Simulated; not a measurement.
# Mg2C2O6, a composed functional: a self-consistent calculation at fixed positions

Program: an electronic-structure code (development build), plane waves with its own PAW datasets. The cell matches entry 9000971 of the Crystallography Open Database, at 1.029 times its volume per atom.

## Input

Lengths are in Å, energies in eV and positions fractional. Keys for the starting density, mixing and convergence are left out.

```yaml
crystal:
  lattice:
    - [2.33949697, 1.35070996, 5.05384848]
    - [-2.33949697, 1.35070996, 5.05384848]
    - [0.0, -2.70141993, 5.05384848]
  atoms:
    - { symbol: Mg, position: [0.0, 0.0, 0.0] }
    - { symbol: Mg, position: [0.5, 0.5, 0.5] }
    - { symbol: C, position: [0.25, 0.25, 0.25] }
    - { symbol: C, position: [0.75, 0.75, 0.75] }
    - { symbol: O, position: [0.5278, 0.9722, 0.25] }
    - { symbol: O, position: [0.25, 0.5278, 0.9722] }
    - { symbol: O, position: [0.9722, 0.25, 0.5278] }
    - { symbol: O, position: [0.4722, 0.0278, 0.75] }
    - { symbol: O, position: [0.75, 0.4722, 0.0278] }
    - { symbol: O, position: [0.0278, 0.75, 0.4722] }
kpoints:
  mp_grid: { grid: [5, 5, 5], shift: [0.0, 0.0, 0.0] }
magnetization:
  spin_polarized: false
scf:
  occupations: { method: methfessel_paxton, width: 0.0214 }
  lower_state_search: "off"
hamiltonian:
  pseudopotentials: { kind: paw }
  xc: { exchange: r2scan, correlation: pbe }
basis:
  ecutwfc: 500
```

## Result

- Free energy: -7774.4785 eV per cell, -777.4479 eV per atom (its zero depends on the PAW datasets)
- Energy extrapolated to zero smearing: -7774.4785 eV per cell
- Valence electrons: 64
- k-points at the start of the run: 19
- Spin: not polarised

Electrons near each atom are the smooth valence density's integral over a sphere (radii in Å: Mg 1.40, C 1.06, O 0.95). The spheres may overlap, only waves up to 11 Å⁻¹ are summed, and the values aren't ionic charges.

| Atom | Electrons |
|---|---|
| Mg 1 | 9.36 |
| Mg 2 | 9.36 |
| C 3 | 5.77 |
| C 4 | 5.77 |
| O 5 | 6.03 |
| O 6 | 6.03 |
| O 7 | 6.03 |
| O 8 | 6.03 |
| O 9 | 6.03 |
| O 10 | 6.03 |

Long-wave Fourier components of the smooth valence density, as its integral over the cell times exp(-iG·r), in electrons:

| h k l | d, Å | Re | Im |
|---|---|---|---|
| 0 1 1 | 3.574 | 4.07 | 0.00 |
| 1 0 1 | 3.574 | 4.07 | 0.00 |
| 1 1 0 | 3.574 | 4.07 | 0.00 |
| 1 1 2 | 2.768 | 22.7 | 0.00 |
| 1 2 1 | 2.768 | 22.7 | 0.00 |
| 2 1 1 | 2.768 | 22.7 | 0.00 |
| 2 2 2 | 2.527 | -14.0 | 0.00 |
| 0 1 -1 | 2.340 | 5.85 | 0.00 |
| 1 0 -1 | 2.340 | 5.85 | 0.00 |
| 1 -1 0 | 2.340 | 5.85 | 0.00 |
| 0 1 2 | 2.123 | -15.3 | 0.00 |
| 0 2 1 | 2.123 | 15.3 | 0.00 |
| 1 0 2 | 2.123 | 15.3 | 0.00 |
| 1 2 0 | 2.123 | -15.3 | 0.00 |

This state isn't known to be the ground state.
